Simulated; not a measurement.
# Hf2Si2S2, a composed functional: a self-consistent calculation at fixed positions

Program: an electronic-structure code (development build), plane waves with its own PAW datasets. The cell is a known structure type with other elements put in, then strained and with its atoms displaced. It was generated, and needn't be a real material.

## Input

Lengths are in Å, energies in eV and positions fractional. Keys for the starting density, mixing and convergence are left out.

```yaml
crystal:
  lattice:
    - [3.61339, 0.019548, 0.009746]
    - [0.019548, 3.644947, 0.021271]
    - [0.022337, 0.048753, 8.284307]
  atoms:
    - { symbol: Hf, position: [0.083954, 0.462721, 0.255127] }
    - { symbol: Hf, position: [0.490843, 0.017847, 0.7011] }
    - { symbol: Si, position: [0.935121, 0.978225, 0.993929] }
    - { symbol: Si, position: [0.526934, 0.529655, 0.010806] }
    - { symbol: S, position: [0.013057, 0.392352, 0.623017] }
    - { symbol: S, position: [0.521645, 0.967128, 0.388602] }
kpoints:
  mp_grid: { grid: [5, 5, 2], shift: [0.5, 0.0, 0.0] }
magnetization:
  spin_polarized: false
scf:
  occupations: { method: fermi_dirac }
  lower_state_search: "off"
hamiltonian:
  pseudopotentials: { kind: paw }
  xc: { exchange: { rpw86: 0.26, slater: 0.74 }, correlation: lyp }
basis:
  ecutwfc: 420
```

## Result

- Free energy: -33934.1845 eV per cell, -5655.6974 eV per atom (its zero depends on the PAW datasets)
- Energy extrapolated to zero smearing: -33934.1639 eV per cell
- Valence electrons: 72
- k-points at the start of the run: 26
- Spin: not polarised

Electrons near each atom are the smooth valence density's integral over a sphere (radii in Å: Hf 1.40, Si 1.40, S 1.32). The spheres may overlap, only waves up to 11 Å⁻¹ are summed, and the values aren't ionic charges.

| Atom | Electrons |
|---|---|
| Hf 1 | 23.95 |
| Hf 2 | 24.14 |
| Si 3 | 3.54 |
| Si 4 | 3.62 |
| S 5 | 5.60 |
| S 6 | 5.41 |

Long-wave Fourier components of the smooth valence density, as the integral over the cell of the density times exp(-iG·r), in electrons:

| h k l | d, Å | Re | Im |
|---|---|---|---|
| 0 0 1 | 8.284 | -9.28 | -0.94 |
| 0 0 2 | 4.142 | -32.4 | -10.8 |
| 0 1 0 | 3.645 | 1.11 | -7.63 |
| 1 0 0 | 3.613 | -2.68 | -9.73 |
| 0 1 1 | 3.350 | -6.10 | 34.3 |
| 0 1 -1 | 3.322 | -5.11 | -29.8 |
| 1 0 1 | 3.318 | -2.74 | -27.9 |
| 1 0 -1 | 3.305 | 12.9 | 30.5 |
| 0 0 3 | 2.761 | 18.8 | 5.92 |
| 0 1 2 | 2.752 | 0.16 | -0.60 |
| 1 0 2 | 2.730 | -1.66 | 15.5 |
| 0 1 -2 | 2.720 | 5.61 | 11.8 |
| 1 0 -2 | 2.716 | -0.58 | 3.42 |
| 1 1 0 | 2.580 | -32.8 | 4.24 |

This state isn't known to be the ground state.
